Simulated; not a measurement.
# Cl6Si2, PBE: a self-consistent calculation at fixed positions

Program: an electronic-structure code (development build), plane waves with its own PAW datasets. The cell is a known structure type with other elements put in, then strained and with its atoms displaced. It was generated, and needn't be a real material.

## Input

Lengths are in Å, energies in eV and positions fractional. Keys for the starting density, mixing and convergence are left out.

```yaml
crystal:
  lattice:
    - [6.902054, -0.010368, 0.086653]
    - [-3.460006, 6.01942, -0.11071]
    - [0.049466, -0.044417, 4.053438]
  atoms:
    - { symbol: Cl, position: [0.406479, 0.322963, 0.250358] }
    - { symbol: Cl, position: [0.087108, 0.36347, 0.743725] }
    - { symbol: Cl, position: [0.702938, 0.075484, 0.26835] }
    - { symbol: Cl, position: [0.580834, 0.636481, 0.724578] }
    - { symbol: Cl, position: [0.91228, 0.642173, 0.262085] }
    - { symbol: Cl, position: [0.332353, 0.903779, 0.793802] }
    - { symbol: Si, position: [0.325006, 0.664113, 0.233766] }
    - { symbol: Si, position: [0.681843, 0.365159, 0.714291] }
kpoints:
  mp_grid: { grid: [3, 3, 5], shift: [0.0, 0.0, 0.5] }
magnetization:
  spin_polarized: false
scf:
  occupations: { method: fermi_dirac }
  lower_state_search: "off"
hamiltonian:
  pseudopotentials: { kind: paw }
  xc: pbe
basis:
  ecutwfc: 420
```

## Result

- Free energy: -7749.2506 eV per cell, -968.6563 eV per atom (its zero depends on the PAW datasets)
- Energy extrapolated to zero smearing: -7749.1517 eV per cell
- Valence electrons: 50
- k-points at the start of the run: 23
- Spin: not polarised

Electrons near each atom are the smooth valence density's integral over a sphere (radii in Å: Cl 1.28, Si 1.40). The spheres may overlap, only waves up to 11 Å⁻¹ are summed, and the values aren't ionic charges.

| Atom | Electrons |
|---|---|
| Cl 1 | 6.17 |
| Cl 2 | 6.10 |
| Cl 3 | 6.11 |
| Cl 4 | 6.24 |
| Cl 5 | 6.14 |
| Cl 6 | 6.16 |
| Si 7 | 2.66 |
| Si 8 | 2.75 |

Long-wave Fourier components of the smooth valence density, as its integral over the cell times exp(-iG·r), in electrons:

| h k l | d, Å | Re | Im |
|---|---|---|---|
| 0 1 0 | 6.013 | -6.98 | 0.22 |
| 1 -1 0 | 5.992 | -2.99 | 0.56 |
| 1 0 0 | 5.979 | -6.85 | 0.21 |
| 0 0 1 | 4.052 | -0.77 | -0.26 |
| 1 -2 0 | 3.470 | -12.2 | 2.46 |
| 1 1 0 | 3.462 | -3.86 | -0.09 |
| 2 -1 0 | 3.450 | -4.09 | 1.08 |
| 1 -1 1 | 3.408 | -5.92 | -1.02 |
| 0 1 -1 | 3.395 | 3.93 | 2.00 |
| 1 0 1 | 3.370 | 4.93 | -2.90 |
| 1 0 -1 | 3.338 | -5.30 | -1.34 |
| 0 1 1 | 3.326 | -1.31 | -0.93 |
| 1 -1 -1 | 3.307 | 3.53 | -0.07 |
| 0 2 0 | 3.007 | -0.99 | -0.13 |

This state isn't known to be the ground state.
